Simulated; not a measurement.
# Zr2Ca4, r2SCAN: a self-consistent calculation at fixed positions

Program: an electronic-structure code (development build), plane waves with its own PAW datasets. The cell is a known structure type with other elements put in, then strained and with its atoms displaced. It was generated, and needn't be a real material.

## Input

Lengths are in Å, energies in eV and positions fractional. Keys for the starting density, mixing and convergence are left out.

```yaml
crystal:
  lattice:
    - [2.801366, 4.852569, -0.000137]
    - [-2.80081, 4.852248, 0.000115]
    - [-0.000328, -1.6e-05, 7.294933]
  atoms:
    - { symbol: Zr, position: [0.33366, 0.368895, 0.313868] }
    - { symbol: Zr, position: [0.729554, 0.579044, 0.774388] }
    - { symbol: Ca, position: [0.011239, 0.04529, 0.093281] }
    - { symbol: Ca, position: [0.957261, 0.9944, 0.523417] }
    - { symbol: Ca, position: [0.294755, 0.260545, 0.786123] }
    - { symbol: Ca, position: [0.727653, 0.650511, 0.293559] }
kpoints:
  mp_grid: { grid: [4, 4, 3], shift: [0.0, 0.0, 0.5] }
magnetization:
  spin_polarized: false
scf:
  occupations: { method: gaussian, width: 0.1002 }
  lower_state_search: "off"
hamiltonian:
  pseudopotentials: { kind: paw }
  xc: r2scan
basis:
  ecutwfc: 500
```

## Result

- Free energy: -15671.5042 eV per cell, -2611.9174 eV per atom (its zero depends on the PAW datasets)
- Energy extrapolated to zero smearing: -15671.4792 eV per cell
- Valence electrons: 64
- k-points at the start of the run: 26
- Spin: not polarised

Electrons near each atom are the smooth valence density's integral over a sphere (radii in Å: Zr 1.40, Ca 1.40). The spheres may overlap, only waves up to 11 Å⁻¹ are summed, and the values aren't ionic charges.

| Atom | Electrons |
|---|---|
| Zr 1 | 9.86 |
| Zr 2 | 9.86 |
| Ca 3 | 8.43 |
| Ca 4 | 8.46 |
| Ca 5 | 8.52 |
| Ca 6 | 8.52 |

Long-wave Fourier components of the smooth valence density, as its integral over the cell times exp(-iG·r), in electrons:

| h k l | d, Å | Re | Im |
|---|---|---|---|
| 0 0 1 | 7.295 | -4.30 | -2.78 |
| 1 1 0 | 4.852 | -4.07 | -2.87 |
| 1 0 0 | 4.852 | 6.32 | 2.84 |
| 0 1 0 | 4.852 | -3.87 | -5.60 |
| 1 1 -1 | 4.040 | -6.29 | -1.43 |
| 1 1 1 | 4.040 | 4.74 | -11.0 |
| 1 0 -1 | 4.040 | 1.65 | -0.64 |
| 0 1 1 | 4.040 | 2.83 | -3.22 |
| 1 0 1 | 4.040 | -0.90 | -2.87 |
| 0 1 -1 | 4.040 | -1.43 | -1.03 |
| 0 0 2 | 3.647 | -14.2 | 5.64 |
| 1 0 -2 | 2.916 | 10.3 | 9.16 |
| 1 1 -2 | 2.916 | 20.3 | 15.8 |
| 1 1 2 | 2.916 | 15.5 | -8.61 |

This state isn't known to be the ground state.
